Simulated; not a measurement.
# NZnLi, a composed functional: a self-consistent calculation at fixed positions

Program: an electronic-structure code (development build), plane waves with its own PAW datasets. The cell is strained, with displaced atoms. It was generated, and needn't be a real material.

## Input

Lengths are in Å, energies in eV and positions fractional. Keys for the starting density, mixing and convergence are left out.

```yaml
crystal:
  lattice:
    - [0.02153, 2.517415, 2.537164]
    - [2.531956, 0.002074, 2.556619]
    - [2.495298, 2.500213, 0.038732]
  atoms:
    - { symbol: "N", position: [0.007005, 0.965371, 0.004727] }
    - { symbol: Zn, position: [0.753134, 0.700546, 0.697126] }
    - { symbol: Li, position: [0.254758, 0.264233, 0.256893] }
kpoints:
  mp_grid: { grid: [4, 4, 4], shift: [0, 0, 0] }
magnetization:
  spin_polarized: false
scf:
  occupations: { method: cold, width: 0.047 }
hamiltonian:
  pseudopotentials: { kind: paw }
  xc:
    exchange: pbe
    correlation: pbe
    exx: { coeff: 0.202, omega: 0.138 }
basis:
  ecutwfc: 420
```

## Result

The hybrid ran on the mesh above. Its free energy and density were then corrected to a 6×6×6 mesh, by adding the change that a PBE run showed between the two meshes.

- Free energy: -3908.0626 eV per cell, -1302.6875 eV per atom (its zero depends on the PAW datasets)
- Valence electrons: 20
- k-points at the start of the run: 36
- Spin: not polarised

Electrons near each atom are the smooth valence density's integral over a sphere (radii in Å: N 1.02, Zn 1.40, Li 1.40). The spheres may overlap, only waves up to 11 Å⁻¹ are summed, and the values aren't ionic charges.

| Atom | Electrons |
|---|---|
| N 1 | 4.80 |
| Zn 2 | 11.57 |
| Li 3 | 3.52 |

Long-wave Fourier components of the smooth valence density, as the integral over the cell of the density times exp(-iG·r), in electrons:

| h k l | d, Å | Re | Im |
|---|---|---|---|
| 1 1 1 | 2.925 | 8.56 | -4.41 |
| 0 1 0 | 2.922 | 0.64 | 6.81 |
| 1 0 0 | 2.892 | 3.51 | 6.27 |
| 0 0 1 | 2.866 | 0.61 | 5.84 |
| 1 1 0 | 2.527 | -6.15 | -1.48 |
| 1 0 1 | 2.508 | -6.06 | -2.43 |
| 0 1 1 | 2.502 | -4.93 | -3.79 |
| 1 2 1 | 1.799 | 6.31 | 4.96 |
| 2 1 1 | 1.787 | 7.74 | 3.23 |
| 1 -1 0 | 1.777 | 8.35 | -2.21 |
| 0 1 -1 | 1.773 | 8.65 | 0.18 |
| 1 1 2 | 1.766 | 6.18 | 4.64 |
| 1 0 -1 | 1.758 | 8.27 | -2.00 |
| 2 2 1 | 1.534 | -3.39 | 2.18 |

This state isn't known to be the ground state.
